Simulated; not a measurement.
# SrCeO3, a composed functional: a self-consistent calculation at fixed positions

Program: an electronic-structure code (development build), plane waves with its own PAW datasets. The cell is a known structure type with other elements put in, at an estimated volume. It was generated, and needn't be a real material.

## Input

Lengths are in Å, energies in eV and positions fractional. Keys for the starting density, mixing and convergence are left out.

```yaml
crystal:
  lattice:
    - [4.284402, 0.0, 0.0]
    - [0.0, 4.284402, 0.0]
    - [0.0, 0.0, 4.284402]
  atoms:
    - { symbol: Sr, position: [0.0, 0.0, 0.0] }
    - { symbol: Ce, position: [0.5, 0.5, 0.5] }
    - { symbol: O, position: [0.5, 0.5, 0.0] }
    - { symbol: O, position: [0.0, 0.5, 0.5] }
    - { symbol: O, position: [0.5, 0.0, 0.5] }
kpoints:
  mp_grid: { grid: [3, 3, 3], shift: [0, 0, 0] }
magnetization:
  spin_polarized: false
scf:
  occupations: { method: gaussian, width: 0.2096 }
hamiltonian:
  pseudopotentials: { kind: paw }
  xc: { preset: r2scan0, exx: 0.304 }
basis:
  ecutwfc: 500
```

## Result

The hybrid ran on the mesh above. Its free energy and density were then corrected to a 4×4×4 mesh, by adding the change that an r2SCAN run showed between the two meshes.

- Free energy: -11855.5888 eV per cell, -2371.1178 eV per atom (its zero depends on the PAW datasets)
- Valence electrons: 40
- k-points at the start of the run: 4
- Spin: not polarised

Electrons near each atom are the smooth valence density's integral over a sphere (radii in Å: Sr 1.40, Ce 1.40, O 0.95). The spheres may overlap, only waves up to 11 Å⁻¹ are summed, and the values aren't ionic charges.

| Atom | Electrons |
|---|---|
| Sr 1 | 7.87 |
| Ce 2 | 9.80 |
| O 3 | 5.79 |
| O 4 | 5.79 |
| O 5 | 5.79 |

Long-wave Fourier components of the smooth valence density, as the integral over the cell of the density times exp(-iG·r), in electrons:

| h k l | d, Å | Re | Im |
|---|---|---|---|
| 0 0 1 | 4.284 | -6.17 | 0.00 |
| 0 1 0 | 4.284 | -6.17 | 0.00 |
| 1 0 0 | 4.284 | -6.17 | 0.00 |
| 0 1 1 | 3.030 | 4.57 | 0.00 |
| 0 1 -1 | 3.030 | 4.57 | 0.00 |
| 1 0 1 | 3.030 | 4.57 | 0.00 |
| 1 0 -1 | 3.030 | 4.57 | 0.00 |
| 1 1 0 | 3.030 | 4.57 | 0.00 |
| 1 -1 0 | 3.030 | 4.57 | 0.00 |
| 1 1 1 | 2.474 | 12.4 | 0.00 |
| 1 1 -1 | 2.474 | 12.4 | 0.00 |
| 1 -1 1 | 2.474 | 12.4 | 0.00 |
| 1 -1 -1 | 2.474 | 12.4 | 0.00 |
| 0 0 2 | 2.142 | 14.7 | 0.00 |

This state isn't known to be the ground state. Spin polarisation was switched off, and a magnetic state may lie much lower.
